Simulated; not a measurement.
# SrIn3Te, r2SCAN: a self-consistent calculation at fixed positions

Program: an electronic-structure code (development build), plane waves with its own PAW datasets. The cell is a crystal's, with a point defect. It was generated, and needn't be a real material.

## Input

Lengths are in Å, energies in eV and positions fractional. Keys for the starting density, mixing and convergence are left out.

```yaml
crystal:
  lattice:
    - [0.015986, 5.04654, -0.007397]
    - [4.961353, 0.015986, -0.137352]
    - [2.673616, 2.541224, -6.701892]
  atoms:
    - { symbol: Sr, position: [0.044436, 0.9551, 0.005271] }
    - { symbol: In, position: [0.660304, 0.623113, 0.740605] }
    - { symbol: In, position: [0.400668, 0.385958, 0.258569] }
    - { symbol: In, position: [0.711293, 0.250912, 0.530163] }
    - { symbol: Te, position: [0.194589, 0.684051, 0.514563] }
kpoints:
  mp_grid: { grid: [4, 4, 3], shift: [0.0, 0.5, 0.0] }
magnetization:
  spin_polarized: false
scf:
  occupations: { method: fermi_dirac, width: 0.0922 }
  lower_state_search: "off"
hamiltonian:
  pseudopotentials: { kind: paw }
  xc: r2scan
basis:
  ecutwfc: 500
```

## Result

- Free energy: -27386.0361 eV per cell, -5477.2072 eV per atom (its zero depends on the PAW datasets)
- Energy extrapolated to zero smearing: -27385.9876 eV per cell
- Valence electrons: 65
- k-points at the start of the run: 24
- Spin: not polarised

Electrons near each atom are the smooth valence density's integral over a sphere (radii in Å: Sr 1.40, In 1.40, Te 1.40). The spheres may overlap, only waves up to 11 Å⁻¹ are summed, and the values aren't ionic charges.

| Atom | Electrons |
|---|---|
| Sr 1 | 7.90 |
| In 2 | 11.56 |
| In 3 | 11.45 |
| In 4 | 11.47 |
| Te 5 | 14.19 |

Long-wave Fourier components of the smooth valence density, as its integral over the cell times exp(-iG·r), in electrons:

| h k l | d, Å | Re | Im |
|---|---|---|---|
| 0 0 1 | 6.622 | -18.5 | 3.17 |
| 0 1 1 | 4.728 | -0.50 | 0.08 |
| 1 0 1 | 4.720 | -10.1 | 2.50 |
| 1 0 0 | 4.712 | -5.45 | -1.18 |
| 0 1 0 | 4.559 | -13.5 | 3.57 |
| 1 1 1 | 3.547 | 5.13 | -11.0 |
| 1 -1 0 | 3.525 | 2.43 | -7.06 |
| 0 1 2 | 3.391 | 13.1 | 3.29 |
| 1 0 2 | 3.327 | 19.9 | -6.06 |
| 1 0 -1 | 3.318 | 16.3 | -1.74 |
| 0 0 2 | 3.311 | 6.33 | -5.28 |
| 0 1 -1 | 3.209 | 19.4 | 0.25 |
| 1 1 2 | 3.182 | 19.1 | 4.44 |
| 1 -1 -1 | 3.161 | 19.3 | 1.47 |

This state isn't known to be the ground state.
